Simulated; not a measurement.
# Rb4Cu4O8, PBE +U: a self-consistent calculation at fixed positions

Program: an electronic-structure code (development build), plane waves with its own PAW datasets. The cell is a known structure type with other elements put in, at an estimated volume. It was generated, and needn't be a real material.

## Input

Lengths are in Å, energies in eV and positions fractional. Keys for the starting density, mixing and convergence are left out.

```yaml
crystal:
  lattice:
    - [6.71710171, -6.02028553, 0.0]
    - [2.2390339, 6.02028553, 0.0]
    - [0.0, 0.0, -5.55403387]
  atoms:
    - { symbol: Rb, position: [0.35, 0.95, 0.75] }
    - { symbol: Rb, position: [0.85, 0.45, 0.75] }
    - { symbol: Rb, position: [0.15, 0.55, 0.25] }
    - { symbol: Rb, position: [0.65, 0.05, 0.25] }
    - { symbol: Cu, position: [0.0, 0.0, 0.75] }
    - { symbol: Cu, position: [0.5, 0.5, 0.75] }
    - { symbol: Cu, position: [0.0, 0.0, 0.25] }
    - { symbol: Cu, position: [0.5, 0.5, 0.25] }
    - { symbol: O, position: [0.447, 0.659, 0.0] }
    - { symbol: O, position: [0.947, 0.159, 0.0] }
    - { symbol: O, position: [0.053, 0.841, 0.5] }
    - { symbol: O, position: [0.553, 0.341, 0.5] }
    - { symbol: O, position: [0.053, 0.841, 0.0] }
    - { symbol: O, position: [0.553, 0.341, 0.0] }
    - { symbol: O, position: [0.447, 0.659, 0.5] }
    - { symbol: O, position: [0.947, 0.159, 0.5] }
kpoints:
  mp_grid: { grid: [2, 3, 3], shift: [0.5, 0.5, 0.0] }
magnetization:
  spin_polarized: false
scf:
  occupations: { method: fermi_dirac }
hamiltonian:
  pseudopotentials: { kind: paw }
  xc: pbe
  hubbard:
    projectors: all-electron-ortho-atomic
    sites: [{ species: Cu, l: d, u_eff: 4.17 }]
basis:
  ecutwfc: 420
```

## Result

- Free energy: -44100.8463 eV per cell, -2756.3029 eV per atom (its zero depends on the PAW datasets)
- Energy extrapolated to zero smearing: -44100.8420 eV per cell
- Valence electrons: 160
- k-points at the start of the run: 6
- Spin: not polarised

Electrons near each atom are the smooth valence density's integral over a sphere (radii in Å: Rb 1.40, Cu 1.40, O 0.95). The spheres may overlap, only waves up to 11 Å⁻¹ are summed, and the values aren't ionic charges.

| Atom | Electrons |
|---|---|
| Rb 1 | 7.52 |
| Rb 2 | 7.52 |
| Rb 3 | 7.52 |
| Rb 4 | 7.52 |
| Cu 5 | 19.43 |
| Cu 6 | 19.43 |
| Cu 7 | 19.43 |
| Cu 8 | 19.43 |
| O 9 | 5.58 |
| O 10 | 5.58 |
| O 11 | 5.58 |
| O 12 | 5.58 |
| O 13 | 5.58 |
| O 14 | 5.58 |
| O 15 | 5.58 |
| O 16 | 5.58 |

Eigenvalues of the Hubbard occupation matrices (for one spin):

- Cu 5 3d: 0.67 0.98 1.00 1.00 1.00
- Cu 6 3d: 0.67 0.98 1.00 1.00 1.00
- Cu 7 3d: 0.67 0.98 1.00 1.00 1.00
- Cu 8 3d: 0.67 0.98 1.00 1.00 1.00

Long-wave Fourier components of the smooth valence density, as its integral over the cell times exp(-iG·r), in electrons:

| h k l | d, Å | Re | Im |
|---|---|---|---|
| 1 -1 0 | 6.020 | 57.5 | 0.00 |
| 2 0 0 | 4.197 | 90.7 | 0.00 |
| 1 1 0 | 4.197 | 90.7 | 0.00 |
| 1 -1 1 | 4.082 | 13.5 | 0.00 |
| 1 -1 -1 | 4.082 | -13.5 | 0.00 |
| 2 0 1 | 3.349 | -18.2 | 0.00 |
| 2 0 -1 | 3.349 | 18.2 | 0.00 |
| 1 1 1 | 3.349 | 18.2 | 0.00 |
| 1 1 -1 | 3.349 | -18.2 | 0.00 |
| 2 -2 0 | 3.010 | 30.5 | 0.00 |
| 3 -1 0 | 2.989 | 56.1 | 0.00 |
| 0 2 0 | 2.989 | 56.1 | 0.00 |
| 0 0 2 | 2.777 | -36.4 | 0.00 |
| 2 -2 1 | 2.647 | -13.3 | 0.00 |

This state isn't known to be the ground state.
